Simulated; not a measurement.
# B2TiRu3, r2SCAN: a self-consistent calculation at fixed positions

Program: an electronic-structure code (development build), plane waves with its own PAW datasets. The cell is a known structure type with other elements put in, then strained and with its atoms displaced. It was generated, and needn't be a real material.

## Input

Lengths are in Å, energies in eV and positions fractional. Keys for the starting density, mixing and convergence are left out.

```yaml
crystal:
  lattice:
    - [2.586607, 4.545011, -0.034765]
    - [-2.59621, 4.550556, 0.017483]
    - [-0.028476, -0.005438, 2.825539]
  atoms:
    - { symbol: B, position: [0.341133, 0.339973, 0.005647] }
    - { symbol: B, position: [0.661933, 0.650715, 0.002599] }
    - { symbol: Ti, position: [0.986066, 0.003731, 0.975158] }
    - { symbol: Ru, position: [0.481866, 0.510782, 0.52021] }
    - { symbol: Ru, position: [0.49215, 0.01694, 0.494852] }
    - { symbol: Ru, position: [0.997655, 0.497198, 0.512363] }
kpoints:
  mp_grid: { grid: [4, 4, 6], shift: [0.0, 0.0, 0.0] }
magnetization:
  spin_polarized: false
scf:
  occupations: { method: fermi_dirac }
  lower_state_search: "off"
hamiltonian:
  pseudopotentials: { kind: paw }
  xc: r2scan
basis:
  ecutwfc: 500
```

## Result

- Free energy: -20490.8847 eV per cell, -3415.1474 eV per atom (its zero depends on the PAW datasets)
- Energy extrapolated to zero smearing: -20490.8250 eV per cell
- Valence electrons: 66
- k-points at the start of the run: 52
- Spin: not polarised

Electrons near each atom are the smooth valence density's integral over a sphere (radii in Å: B 1.15, Ti 1.40, Ru 1.40). The spheres may overlap, only waves up to 11 Å⁻¹ are summed, and the values aren't ionic charges.

| Atom | Electrons |
|---|---|
| B 1 | 3.88 |
| B 2 | 3.61 |
| Ti 3 | 10.77 |
| Ru 4 | 16.16 |
| Ru 5 | 15.95 |
| Ru 6 | 15.98 |

Long-wave Fourier components of the smooth valence density, as its integral over the cell times exp(-iG·r), in electrons:

| h k l | d, Å | Re | Im |
|---|---|---|---|
| 1 1 0 | 4.548 | -5.04 | 1.49 |
| 0 1 0 | 4.507 | -5.71 | -1.02 |
| 1 0 0 | 4.498 | -5.49 | -1.04 |
| 0 0 1 | 2.825 | -18.0 | 2.60 |
| 1 2 0 | 2.619 | 0.20 | 2.39 |
| 2 1 0 | 2.614 | 0.15 | -0.83 |
| 1 -1 0 | 2.591 | 0.06 | 0.81 |
| 1 0 -1 | 2.414 | 12.3 | 0.81 |
| 0 1 1 | 2.411 | 12.2 | -0.61 |
| 1 1 -1 | 2.404 | 12.7 | -1.74 |
| 1 1 1 | 2.396 | 12.5 | 1.39 |
| 0 1 -1 | 2.377 | 12.2 | 1.10 |
| 1 0 1 | 2.372 | 12.0 | 2.40 |
| 2 2 0 | 2.274 | 25.4 | 0.95 |

This state isn't known to be the ground state.
